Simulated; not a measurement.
# Ir2Sb2S2, a composed functional: a self-consistent calculation at fixed positions

Program: an electronic-structure code (development build), plane waves with its own PAW datasets. The cell is a known structure type with other elements put in, at an estimated volume. It was generated, and needn't be a real material.

## Input

Lengths are in Å, energies in eV and positions fractional. Keys for the starting density, mixing and convergence are left out.

```yaml
crystal:
  lattice:
    - [5.02284867, 0.0, 0.0]
    - [0.0, 6.03195337, 0.0]
    - [0.0, 0.0, 3.71894896]
  atoms:
    - { symbol: Ir, position: [0.2806, 0.0, 0.0] }
    - { symbol: Ir, position: [0.7194, 0.5, 0.5] }
    - { symbol: Sb, position: [0.0412, 0.374, 0.0] }
    - { symbol: Sb, position: [0.9588, 0.874, 0.5] }
    - { symbol: S, position: [0.454, 0.6337, 0.0] }
    - { symbol: S, position: [0.546, 0.1337, 0.5] }
kpoints:
  mp_grid: { grid: [4, 3, 5], shift: [0.0, 0.0, 0.5] }
magnetization:
  spin_polarized: false
scf:
  occupations: { method: fermi_dirac }
  lower_state_search: "off"
hamiltonian:
  pseudopotentials: { kind: paw }
  xc:
    exchange: { pbe: { weight: 1.0, kappa: 1.047, mu: 0.1672 } }
    correlation: lda
basis:
  ecutwfc: 420
```

## Result

- Free energy: -38712.7833 eV per cell, -6452.1305 eV per atom (its zero depends on the PAW datasets)
- Energy extrapolated to zero smearing: -38712.7807 eV per cell
- Valence electrons: 76
- k-points at the start of the run: 18
- Spin: not polarised

Electrons near each atom are the smooth valence density's integral over a sphere (radii in Å: Ir 1.40, Sb 1.40, S 1.32). The spheres may overlap, only waves up to 11 Å⁻¹ are summed, and the values aren't ionic charges.

| Atom | Electrons |
|---|---|
| Ir 1 | 16.31 |
| Ir 2 | 16.31 |
| Sb 3 | 13.34 |
| Sb 4 | 13.34 |
| S 5 | 5.58 |
| S 6 | 5.58 |

Long-wave Fourier components of the smooth valence density, as its integral over the cell times exp(-iG·r), in electrons:

| h k l | d, Å | Re | Im |
|---|---|---|---|
| 1 0 0 | 5.023 | 9.51 | 0.00 |
| 1 1 0 | 3.860 | -2.33 | -18.9 |
| 1 -1 0 | 3.860 | 2.33 | -18.9 |
| 0 1 1 | 3.166 | 4.22 | -8.98 |
| 0 1 -1 | 3.166 | 4.22 | -8.98 |
| 0 2 0 | 3.016 | 19.4 | 12.6 |
| 1 0 1 | 2.989 | 0.00 | -25.7 |
| 1 0 -1 | 2.989 | 0.00 | -25.7 |
| 1 1 1 | 2.678 | -11.5 | -14.0 |
| 1 1 -1 | 2.678 | -11.5 | -14.0 |
| 1 -1 1 | 2.678 | -11.5 | 14.0 |
| 1 -1 -1 | 2.678 | -11.5 | 14.0 |
| 1 2 0 | 2.586 | -2.90 | 18.8 |
| 1 -2 0 | 2.586 | -2.90 | -18.8 |

This state isn't known to be the ground state.
